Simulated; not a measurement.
# Zr6Al2Fe, a composed functional: a self-consistent calculation at fixed positions

Program: an electronic-structure code (development build), plane waves with its own PAW datasets. The cell is strained, with displaced atoms. It was generated, and needn't be a real material.

## Input

Lengths are in Å, energies in eV and positions fractional. Keys for the starting density, mixing and convergence are left out.

```yaml
crystal:
  lattice:
    - [7.910789, -0.031747, 0.005315]
    - [-3.982889, 7.019517, -0.005483]
    - [0.002255, -0.001384, 3.393928]
  atoms:
    - { symbol: Zr, position: [0.265918, 0.976525, 0.466512] }
    - { symbol: Zr, position: [0.73574, 0.725323, 0.557282] }
    - { symbol: Zr, position: [0.017249, 0.2526, 0.428611] }
    - { symbol: Al, position: [0.358505, 0.636299, 0.534188] }
    - { symbol: Al, position: [0.690589, 0.34803, 0.512711] }
    - { symbol: Fe, position: [0.950857, 0.948676, 0.013925] }
    - { symbol: Zr, position: [0.621779, 0.001533, 0.989464] }
    - { symbol: Zr, position: [0.40625, 0.405244, 0.001924] }
    - { symbol: Zr, position: [0.066915, 0.611616, 0.996029] }
kpoints:
  mp_grid: { grid: [3, 3, 5], shift: [0.5, 0.5, 0.0] }
magnetization:
  spin_polarized: false
scf:
  occupations: { method: fermi_dirac, width: 0.0237 }
  lower_state_search: "off"
hamiltonian:
  pseudopotentials: { kind: paw }
  xc: { exchange: r2scan, correlation: pbe }
basis:
  ecutwfc: 500
```

## Result

- Free energy: -30733.2010 eV per cell, -3414.8001 eV per atom (its zero depends on the PAW datasets)
- Energy extrapolated to zero smearing: -30733.1922 eV per cell
- Valence electrons: 94
- k-points at the start of the run: 23
- Spin: not polarised

Electrons near each atom are the smooth valence density's integral over a sphere (radii in Å: Zr 1.40, Al 1.40, Fe 1.40). The spheres may overlap, only waves up to 11 Å⁻¹ are summed, and the values aren't ionic charges.

| Atom | Electrons |
|---|---|
| Zr 1 | 9.90 |
| Zr 2 | 10.26 |
| Zr 3 | 9.98 |
| Al 4 | 2.46 |
| Al 5 | 2.06 |
| Fe 6 | 15.92 |
| Zr 7 | 9.90 |
| Zr 8 | 10.04 |
| Zr 9 | 9.96 |

Long-wave Fourier components of the smooth valence density, as its integral over the cell times exp(-iG·r), in electrons:

| h k l | d, Å | Re | Im |
|---|---|---|---|
| 0 1 0 | 7.003 | 13.7 | 6.84 |
| 1 -1 0 | 6.912 | 14.9 | 3.92 |
| 1 0 0 | 6.865 | 13.7 | 0.98 |
| 1 -2 0 | 4.035 | -5.66 | -3.01 |
| 1 1 0 | 4.007 | -1.05 | 9.95 |
| 2 -1 0 | 3.955 | -4.85 | 10.1 |
| 0 2 0 | 3.502 | 13.3 | 7.11 |
| 2 -2 0 | 3.456 | 18.4 | 0.58 |
| 2 0 0 | 3.432 | 9.89 | 0.56 |
| 0 0 1 | 3.394 | 11.6 | -2.19 |
| 0 1 -1 | 3.055 | 7.78 | 5.39 |
| 0 1 1 | 3.053 | -0.93 | 0.84 |
| 1 -1 1 | 3.048 | 4.36 | 3.41 |
| 1 -1 -1 | 3.045 | 2.03 | 2.21 |

This state isn't known to be the ground state.
